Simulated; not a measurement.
# Hg2Cs4Se4, HSE06: a self-consistent calculation at fixed positions

Program: an electronic-structure code (development build), plane waves with its own PAW datasets. The cell is strained, with displaced atoms. It was generated, and needn't be a real material.

## Input

Lengths are in Å, energies in eV and positions fractional. Keys for the starting density, mixing and convergence are left out.

```yaml
crystal:
  lattice:
    - [8.139526, 0.176604, 0.058095]
    - [0.222893, 10.603417, 0.063032]
    - [0.033439, 0.028746, 4.669374]
  atoms:
    - { symbol: Hg, position: [0.500725, 0.490275, 0.999665] }
    - { symbol: Hg, position: [0.989554, 0.012573, 0.015958] }
    - { symbol: Cs, position: [0.413651, 0.840544, 0.459112] }
    - { symbol: Cs, position: [0.586511, 0.154396, 0.487982] }
    - { symbol: Cs, position: [0.891387, 0.680047, 0.499937] }
    - { symbol: Cs, position: [0.13188, 0.335871, 0.508308] }
    - { symbol: Se, position: [0.224657, 0.58665, 0.058796] }
    - { symbol: Se, position: [0.783169, 0.427333, 0.973572] }
    - { symbol: Se, position: [0.738659, 0.91064, 0.942927] }
    - { symbol: Se, position: [0.291318, 0.068013, 0.959253] }
kpoints:
  mp_grid: { grid: [1, 1, 2], shift: [0, 0, 0] }
magnetization:
  spin_polarized: false
scf:
  occupations: { method: cold, width: 0.1601 }
hamiltonian:
  pseudopotentials: { kind: paw }
  xc: hse06
basis:
  ecutwfc: 420
```

## Result

The hybrid ran on the mesh above. Its free energy and density were then corrected to a 3×2×4 mesh, by adding the change that a PBE run showed between the two meshes.

- Free energy: -72227.4459 eV per cell, -7222.7446 eV per atom (its zero depends on the PAW datasets)
- Valence electrons: 140
- k-points at the start of the run: 2
- Spin: not polarised

Electrons near each atom are the smooth valence density's integral over a sphere (radii in Å: Hg 1.40, Cs 1.40, Se 1.40). The spheres may overlap, only waves up to 11 Å⁻¹ are summed, and the values aren't ionic charges.

| Atom | Electrons |
|---|---|
| Hg 1 | 18.71 |
| Hg 2 | 18.64 |
| Cs 3 | 6.69 |
| Cs 4 | 6.70 |
| Cs 5 | 6.70 |
| Cs 6 | 6.70 |
| Se 7 | 15.04 |
| Se 8 | 15.07 |
| Se 9 | 15.10 |
| Se 10 | 15.00 |

Long-wave Fourier components of the smooth valence density, as its integral over the cell times exp(-iG·r), in electrons:

| h k l | d, Å | Re | Im |
|---|---|---|---|
| 0 1 0 | 10.595 | 1.30 | 0.89 |
| 1 0 0 | 8.133 | -1.41 | 0.81 |
| 1 1 0 | 6.589 | 13.2 | 2.21 |
| 1 -1 0 | 6.323 | 17.2 | -0.41 |
| 0 2 0 | 5.298 | 52.7 | 0.64 |
| 0 0 1 | 4.669 | 62.6 | 2.43 |
| 1 2 0 | 4.528 | -34.0 | -2.16 |
| 1 -2 0 | 4.355 | 32.0 | 2.41 |
| 0 1 1 | 4.291 | 2.27 | 5.94 |
| 0 1 -1 | 4.254 | -4.14 | -6.89 |
| 1 0 1 | 4.074 | -6.72 | 0.59 |
| 2 0 0 | 4.067 | -13.3 | 7.61 |
| 1 0 -1 | 4.025 | 9.58 | 3.43 |
| 2 1 0 | 3.852 | -4.60 | 1.32 |

This state isn't known to be the ground state.
